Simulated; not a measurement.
# S6Al4, PBE: a self-consistent calculation at fixed positions

Program: an electronic-structure code (development build), plane waves with its own PAW datasets. The cell is a known structure type with other elements put in, at an estimated volume. It was generated, and needn't be a real material.

## Input

Lengths are in Å, energies in eV and positions fractional. Keys for the starting density, mixing and convergence are left out.

```yaml
crystal:
  lattice:
    - [0.0, 6.509442, 0.0]
    - [5.64861, -3.254721, 0.0]
    - [3.657107, 0.0, -6.062467]
  atoms:
    - { symbol: S, position: [0.75, 0.3334, 0.0] }
    - { symbol: S, position: [0.5834, 0.3334, 0.5] }
    - { symbol: S, position: [0.0833, 0.0, 0.0] }
    - { symbol: S, position: [0.9167, 0.0, 0.5] }
    - { symbol: S, position: [0.4166, 0.6666, 0.0] }
    - { symbol: S, position: [0.25, 0.6666, 0.5] }
    - { symbol: Al, position: [0.4583, 0.0832, 0.875] }
    - { symbol: Al, position: [0.6249, 0.0832, 0.375] }
    - { symbol: Al, position: [0.125, 0.4166, 0.875] }
    - { symbol: Al, position: [0.2916, 0.4166, 0.375] }
kpoints:
  mp_grid: { grid: [4, 4, 3], shift: [0.0, 0.5, 0.0] }
magnetization:
  spin_polarized: false
scf:
  occupations: { method: cold, width: 0.0251 }
  lower_state_search: "off"
hamiltonian:
  pseudopotentials: { kind: paw }
  xc: pbe
basis:
  ecutwfc: 420
```

## Result

- Free energy: -7572.5480 eV per cell, -757.2548 eV per atom (its zero depends on the PAW datasets)
- Energy extrapolated to zero smearing: -7572.5480 eV per cell
- Valence electrons: 48
- k-points at the start of the run: 16
- Spin: not polarised

Electrons near each atom are the smooth valence density's integral over a sphere (radii in Å: S 1.32, Al 1.40). The spheres may overlap, only waves up to 11 Å⁻¹ are summed, and the values aren't ionic charges.

| Atom | Electrons |
|---|---|
| S 1 | 5.49 |
| S 2 | 5.49 |
| S 3 | 5.34 |
| S 4 | 5.34 |
| S 5 | 5.49 |
| S 6 | 5.49 |
| Al 7 | 2.37 |
| Al 8 | 2.37 |
| Al 9 | 2.36 |
| Al 10 | 2.36 |

Long-wave Fourier components of the smooth valence density, as the integral over the cell of the density times exp(-iG·r), in electrons:

| h k l | d, Å | Re | Im |
|---|---|---|---|
| 1 0 0 | 5.401 | -1.72 | -2.03 |
| 1 -1 0 | 5.401 | -1.72 | 2.03 |
| 0 1 0 | 4.837 | 0.30 | -2.90 |
| 1 0 1 | 4.774 | 1.38 | -0.21 |
| 1 -1 -1 | 4.774 | -1.38 | -0.21 |
| 1 0 -1 | 3.555 | -0.05 | -0.75 |
| 1 -1 1 | 3.555 | 0.05 | -0.75 |
| 0 1 2 | 3.511 | 1.46 | -0.01 |
| 1 1 1 | 3.259 | -0.02 | -10.4 |
| 1 -2 -1 | 3.259 | 0.02 | -10.4 |
| 2 -1 0 | 3.255 | 10.4 | 0.00 |
| 1 0 2 | 3.045 | 0.35 | -0.48 |
| 1 -1 -2 | 3.045 | 0.35 | 0.48 |
| 0 0 2 | 3.031 | 16.4 | 1.94 |

This state isn't known to be the ground state.
